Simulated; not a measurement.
# PbLiBr3, a composed functional: a self-consistent calculation at fixed positions

Program: an electronic-structure code (development build), plane waves with its own PAW datasets. The cell is a known structure type with other elements put in, at an estimated volume. It was generated, and needn't be a real material.

## Input

Lengths are in Å, energies in eV and positions fractional. Keys for the starting density, mixing and convergence are left out.

```yaml
crystal:
  lattice:
    - [5.193874, 0.0, 0.0]
    - [0.0, 5.193874, 0.0]
    - [0.0, 0.0, 5.193874]
  atoms:
    - { symbol: Pb, position: [0.5, 0.5, 0.5] }
    - { symbol: Li, position: [0.0, 0.0, 0.0] }
    - { symbol: Br, position: [0.0, 0.5, 0.5] }
    - { symbol: Br, position: [0.5, 0.0, 0.5] }
    - { symbol: Br, position: [0.5, 0.5, 0.0] }
kpoints:
  mp_grid: { grid: [2, 2, 2], shift: [0, 0, 0] }
magnetization:
  spin_polarized: false
scf:
  occupations: { method: cold, width: 0.0271 }
hamiltonian:
  pseudopotentials: { kind: paw }
  xc:
    exchange: pbe
    correlation: pbe
    exx: { coeff: 0.451, omega: 0.169 }
basis:
  ecutwfc: 420
```

## Result

The hybrid ran on the mesh above. Its free energy and density were then corrected to a 4×4×4 mesh, by adding the change that a PBE run showed between the two meshes.

- Free energy: -20479.5030 eV per cell, -4095.9006 eV per atom (its zero depends on the PAW datasets)
- Valence electrons: 38
- k-points at the start of the run: 4
- Spin: not polarised

Electrons near each atom are the smooth valence density's integral over a sphere (radii in Å: Pb 1.40, Li 1.40, Br 1.40). The spheres may overlap, only waves up to 11 Å⁻¹ are summed, and the values aren't ionic charges.

| Atom | Electrons |
|---|---|
| Pb 1 | 12.32 |
| Li 2 | 2.05 |
| Br 3 | 6.30 |
| Br 4 | 6.30 |
| Br 5 | 6.30 |

Long-wave Fourier components of the smooth valence density, as its integral over the cell times exp(-iG·r), in electrons:

| h k l | d, Å | Re | Im |
|---|---|---|---|
| 0 0 1 | 5.194 | -14.1 | 0.00 |
| 0 1 0 | 5.194 | -14.1 | 0.00 |
| 1 0 0 | 5.194 | -14.1 | 0.00 |
| 0 1 1 | 3.673 | 6.79 | 0.00 |
| 0 1 -1 | 3.673 | 6.79 | 0.00 |
| 1 0 1 | 3.673 | 6.79 | 0.00 |
| 1 0 -1 | 3.673 | 6.79 | 0.00 |
| 1 1 0 | 3.673 | 6.79 | 0.00 |
| 1 -1 0 | 3.673 | 6.79 | 0.00 |
| 1 1 1 | 2.999 | 2.85 | 0.00 |
| 1 1 -1 | 2.999 | 2.85 | 0.00 |
| 1 -1 1 | 2.999 | 2.85 | 0.00 |
| 1 -1 -1 | 2.999 | 2.85 | 0.00 |
| 0 0 2 | 2.597 | 14.4 | 0.00 |

This state isn't known to be the ground state.
